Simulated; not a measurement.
# AuTb2B4Al6, PBE: a self-consistent calculation at fixed positions

Program: an electronic-structure code (development build), plane waves with its own PAW datasets. The cell is a known structure type with other elements put in, then strained and with its atoms displaced. It was generated, and needn't be a real material.

## Input

Lengths are in Å, energies in eV and positions fractional. Keys for the starting density, mixing and convergence are left out.

```yaml
crystal:
  lattice:
    - [4.002747, 0.049819, -0.094948]
    - [-1.958229, 3.459801, 0.092158]
    - [-2.375443, 1.347751, 16.361377]
  atoms:
    - { symbol: Au, position: [0.989717, 0.008251, 0.005569] }
    - { symbol: Tb, position: [0.393191, 0.558301, 0.289239] }
    - { symbol: Tb, position: [0.568614, 0.419976, 0.701398] }
    - { symbol: B, position: [0.178923, 0.900265, 0.408246] }
    - { symbol: B, position: [0.937416, 0.17044, 0.604439] }
    - { symbol: Al, position: [0.64749, 0.313097, 0.060748] }
    - { symbol: Al, position: [0.312791, 0.694883, 0.961827] }
    - { symbol: Al, position: [0.747867, 0.176795, 0.449349] }
    - { symbol: Al, position: [0.206865, 0.833818, 0.559986] }
    - { symbol: B, position: [0.754478, 0.282781, 0.201592] }
    - { symbol: B, position: [0.296606, 0.742192, 0.802113] }
    - { symbol: Al, position: [0.033675, 0.971204, 0.14443] }
    - { symbol: Al, position: [0.958263, 0.065061, 0.847856] }
kpoints:
  mp_grid: { grid: [5, 5, 2], shift: [0.0, 0.0, 0.5] }
magnetization:
  spin_polarized: false
scf:
  occupations: { method: fermi_dirac }
  lower_state_search: "off"
hamiltonian:
  pseudopotentials: { kind: paw }
  xc: pbe
basis:
  ecutwfc: 420
```

## Result

- Free energy: -36874.4303 eV per cell, -2836.4946 eV per atom (its zero depends on the PAW datasets)
- Energy extrapolated to zero smearing: -36873.6067 eV per cell
- Valence electrons: 87
- k-points at the start of the run: 25
- Spin: not polarised

Electrons near each atom are the smooth valence density's integral over a sphere (radii in Å: Au 1.40, Tb 1.40, B 1.15, Al 1.40). The spheres may overlap, only waves up to 11 Å⁻¹ are summed, and the values aren't ionic charges.

| Atom | Electrons |
|---|---|
| Au 1 | 18.60 |
| Tb 2 | 16.79 |
| Tb 3 | 16.82 |
| B 4 | 2.52 |
| B 5 | 2.53 |
| Al 6 | 2.64 |
| Al 7 | 2.55 |
| Al 8 | 2.07 |
| Al 9 | 2.04 |
| B 10 | 2.60 |
| B 11 | 2.48 |
| Al 12 | 2.44 |
| Al 13 | 2.08 |

Long-wave Fourier components of the smooth valence density, as its integral over the cell times exp(-iG·r), in electrons:

| h k l | d, Å | Re | Im |
|---|---|---|---|
| 0 0 1 | 16.281 | 8.99 | -0.92 |
| 0 0 2 | 8.140 | -8.54 | -3.87 |
| 0 0 3 | 5.427 | 33.7 | -0.21 |
| 0 0 4 | 4.070 | 24.2 | -0.52 |
| 1 0 0 | 3.491 | -5.79 | -2.69 |
| 1 0 -1 | 3.485 | 27.2 | 3.48 |
| 0 1 0 | 3.468 | -6.62 | -3.04 |
| 0 1 1 | 3.461 | 25.0 | 0.92 |
| 1 -1 -1 | 3.434 | -7.82 | 1.36 |
| 1 -1 0 | 3.371 | 22.4 | 2.27 |
| 1 -1 -2 | 3.350 | 11.6 | 2.30 |
| 1 0 1 | 3.345 | 6.60 | 0.25 |
| 1 0 -2 | 3.331 | 20.6 | 2.86 |
| 0 1 -1 | 3.326 | 8.78 | -0.07 |

This state isn't known to be the ground state.
